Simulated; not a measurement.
# PbY, r2SCAN: a self-consistent calculation at fixed positions

Program: an electronic-structure code (development build), plane waves with its own PAW datasets. The cell is a known structure type with other elements put in, then strained and with its atoms displaced. It was generated, and needn't be a real material.

## Input

Lengths are in Å, energies in eV and positions fractional. Keys for the starting density, mixing and convergence are left out.

```yaml
crystal:
  lattice:
    - [-0.009603, 3.050506, 3.047839]
    - [3.065889, -0.012149, 3.050385]
    - [3.066947, 3.05411, -0.013207]
  atoms:
    - { symbol: Pb, position: [0.491453, 0.496614, 0.487747] }
    - { symbol: "Y", position: [0.001471, 0.034838, 0.001871] }
kpoints:
  mp_grid: { grid: [5, 5, 5], shift: [0.5, 0.5, 0.5] }
magnetization:
  spin_polarized: false
scf:
  occupations: { method: fermi_dirac, width: 0.0303 }
  lower_state_search: "off"
hamiltonian:
  pseudopotentials: { kind: paw }
  xc: r2scan
basis:
  ecutwfc: 500
```

## Result

- Free energy: -15781.4274 eV per cell, -7890.7137 eV per atom (its zero depends on the PAW datasets)
- Energy extrapolated to zero smearing: -15781.4250 eV per cell
- Valence electrons: 25
- k-points at the start of the run: 63
- Spin: not polarised

Electrons near each atom are the smooth valence density's integral over a sphere (radii in Å: Pb 1.40, Y 1.40). The spheres may overlap, only waves up to 11 Å⁻¹ are summed, and the values aren't ionic charges.

| Atom | Electrons |
|---|---|
| Pb 1 | 12.33 |
| Y 2 | 8.89 |

Long-wave Fourier components of the smooth valence density, as its integral over the cell times exp(-iG·r), in electrons:

| h k l | d, Å | Re | Im |
|---|---|---|---|
| 0 0 1 | 3.542 | -2.60 | -0.75 |
| 0 1 0 | 3.541 | -2.78 | -1.53 |
| 1 0 0 | 3.537 | -2.61 | -0.53 |
| 1 1 1 | 3.522 | -2.70 | -2.80 |
| 0 1 1 | 3.071 | 12.8 | -0.45 |
| 1 0 1 | 3.058 | 12.9 | 0.89 |
| 1 1 0 | 3.056 | 12.8 | -0.61 |
| 1 -1 0 | 2.170 | 8.09 | 0.85 |
| 1 0 -1 | 2.170 | 8.16 | -0.10 |
| 0 1 -1 | 2.167 | 8.07 | -0.95 |
| 1 1 2 | 2.164 | 7.91 | 0.27 |
| 1 2 1 | 2.162 | 7.71 | -0.63 |
| 2 1 1 | 2.156 | 7.88 | 0.17 |
| 1 -1 -1 | 1.853 | -1.24 | 0.68 |

This state isn't known to be the ground state.
